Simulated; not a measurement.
# GaBH4, a composed functional: a self-consistent calculation at fixed positions

Program: an electronic-structure code (development build), plane waves with its own PAW datasets. The cell is a known structure type with other elements put in, at an estimated volume. It was generated, and needn't be a real material.

## Input

Lengths are in Å, energies in eV and positions fractional. Keys for the starting density, mixing and convergence are left out.

```yaml
crystal:
  lattice:
    - [2.321504, 2.220477, 0.0]
    - [2.321504, -2.220477, 0.0]
    - [0.0, 0.0, -3.381813]
  atoms:
    - { symbol: Ga, position: [0.0, 0.0, 0.0] }
    - { symbol: B, position: [0.5, 0.5, 0.5] }
    - { symbol: H, position: [0.501, 0.259, 0.673] }
    - { symbol: H, position: [0.499, 0.741, 0.673] }
    - { symbol: H, position: [0.259, 0.501, 0.327] }
    - { symbol: H, position: [0.741, 0.499, 0.327] }
kpoints:
  mp_grid: { grid: [6, 6, 5], shift: [0.5, 0.5, 0.5] }
magnetization:
  spin_polarized: false
scf:
  occupations: { method: fermi_dirac }
  lower_state_search: "off"
hamiltonian:
  pseudopotentials: { kind: paw }
  xc: { exchange: rpbe, correlation: pbe }
basis:
  ecutwfc: 420
```

## Result

- Free energy: -4002.9564 eV per cell, -667.1594 eV per atom (its zero depends on the PAW datasets)
- Energy extrapolated to zero smearing: -4002.9518 eV per cell
- Valence electrons: 20
- k-points at the start of the run: 36
- Spin: not polarised

Electrons near each atom are the smooth valence density's integral over a sphere (radii in Å: Ga 1.40, B 1.15, H 0.66). The spheres may overlap, only waves up to 11 Å⁻¹ are summed, and the values aren't ionic charges.

| Atom | Electrons |
|---|---|
| Ga 1 | 11.82 |
| B 2 | 4.89 |
| H 3 | 1.02 |
| H 4 | 1.02 |
| H 5 | 1.02 |
| H 6 | 1.02 |

Long-wave Fourier components of the smooth valence density, as its integral over the cell times exp(-iG·r), in electrons:

| h k l | d, Å | Re | Im |
|---|---|---|---|
| 0 0 1 | 3.382 | 6.32 | 0.00 |
| 0 1 0 | 3.209 | 6.04 | 0.00 |
| 1 0 0 | 3.209 | 6.04 | 0.00 |
| 0 1 1 | 2.328 | 9.42 | 0.99 |
| 0 1 -1 | 2.328 | 9.42 | -0.99 |
| 1 0 1 | 2.328 | 9.42 | -0.99 |
| 1 0 -1 | 2.328 | 9.42 | 0.99 |
| 1 1 0 | 2.321 | 9.01 | 0.00 |
| 1 -1 0 | 2.220 | 8.62 | 0.00 |
| 1 1 1 | 1.914 | 6.12 | 0.00 |
| 1 1 -1 | 1.914 | 6.12 | 0.00 |
| 1 -1 1 | 1.856 | 6.03 | 0.00 |
| 1 -1 -1 | 1.856 | 6.03 | 0.00 |
| 0 0 2 | 1.691 | 5.52 | 0.00 |

This state isn't known to be the ground state.
